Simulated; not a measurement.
# NZnLi, B3LYP: a self-consistent calculation at fixed positions

Program: an electronic-structure code (development build), plane waves with its own PAW datasets. The cell is strained, with displaced atoms. It was generated, and needn't be a real material.

## Input

Lengths are in Å, energies in eV and positions fractional. Keys for the starting density, mixing and convergence are left out.

```yaml
crystal:
  lattice:
    - [0.012824, 2.426221, 2.432885]
    - [2.388379, 0.008773, 2.436936]
    - [2.362918, 2.404812, 0.034234]
  atoms:
    - { symbol: "N", position: [0.003631, 0.013675, 0.972613] }
    - { symbol: Zn, position: [0.755933, 0.747923, 0.790575] }
    - { symbol: Li, position: [0.261127, 0.320875, 0.123999] }
kpoints:
  mp_grid: { grid: [4, 4, 4], shift: [0, 0, 0] }
magnetization:
  spin_polarized: false
scf:
  occupations: { method: fermi_dirac }
hamiltonian:
  pseudopotentials: { kind: paw }
  xc: b3lyp
basis:
  ecutwfc: 420
```

## Result

The hybrid ran on the mesh above. Its free energy and density were then corrected to a 6×6×7 mesh, by adding the change that a BLYP run showed between the two meshes.

- Free energy: -3918.2893 eV per cell, -1306.0964 eV per atom (its zero depends on the PAW datasets)
- Valence electrons: 20
- k-points at the start of the run: 36
- Spin: not polarised

Electrons near each atom are the smooth valence density's integral over a sphere (radii in Å: N 1.02, Zn 1.40, Li 1.40). The spheres may overlap, only waves up to 11 Å⁻¹ are summed, and the values aren't ionic charges.

| Atom | Electrons |
|---|---|
| N 1 | 4.96 |
| Zn 2 | 11.90 |
| Li 3 | 4.15 |

Long-wave Fourier components of the smooth valence density, as the integral over the cell of the density times exp(-iG·r), in electrons:

| h k l | d, Å | Re | Im |
|---|---|---|---|
| 1 1 1 | 2.792 | 0.60 | -5.85 |
| 0 1 0 | 2.779 | 2.42 | 6.18 |
| 1 0 0 | 2.772 | 3.50 | 6.19 |
| 0 0 1 | 2.739 | 6.56 | 7.05 |
| 1 1 0 | 2.417 | -6.11 | 0.71 |
| 1 0 1 | 2.411 | -5.60 | 1.44 |
| 0 1 1 | 2.369 | -5.97 | 1.43 |
| 2 1 1 | 1.718 | 8.13 | -1.43 |
| 1 2 1 | 1.706 | 8.14 | -1.73 |
| 0 1 -1 | 1.696 | 7.16 | -0.14 |
| 1 -1 0 | 1.694 | 8.18 | 0.29 |
| 1 1 2 | 1.685 | 6.75 | -1.34 |
| 1 0 -1 | 1.679 | 7.60 | -0.09 |
| 2 2 1 | 1.466 | 2.05 | 3.35 |

This state isn't known to be the ground state.
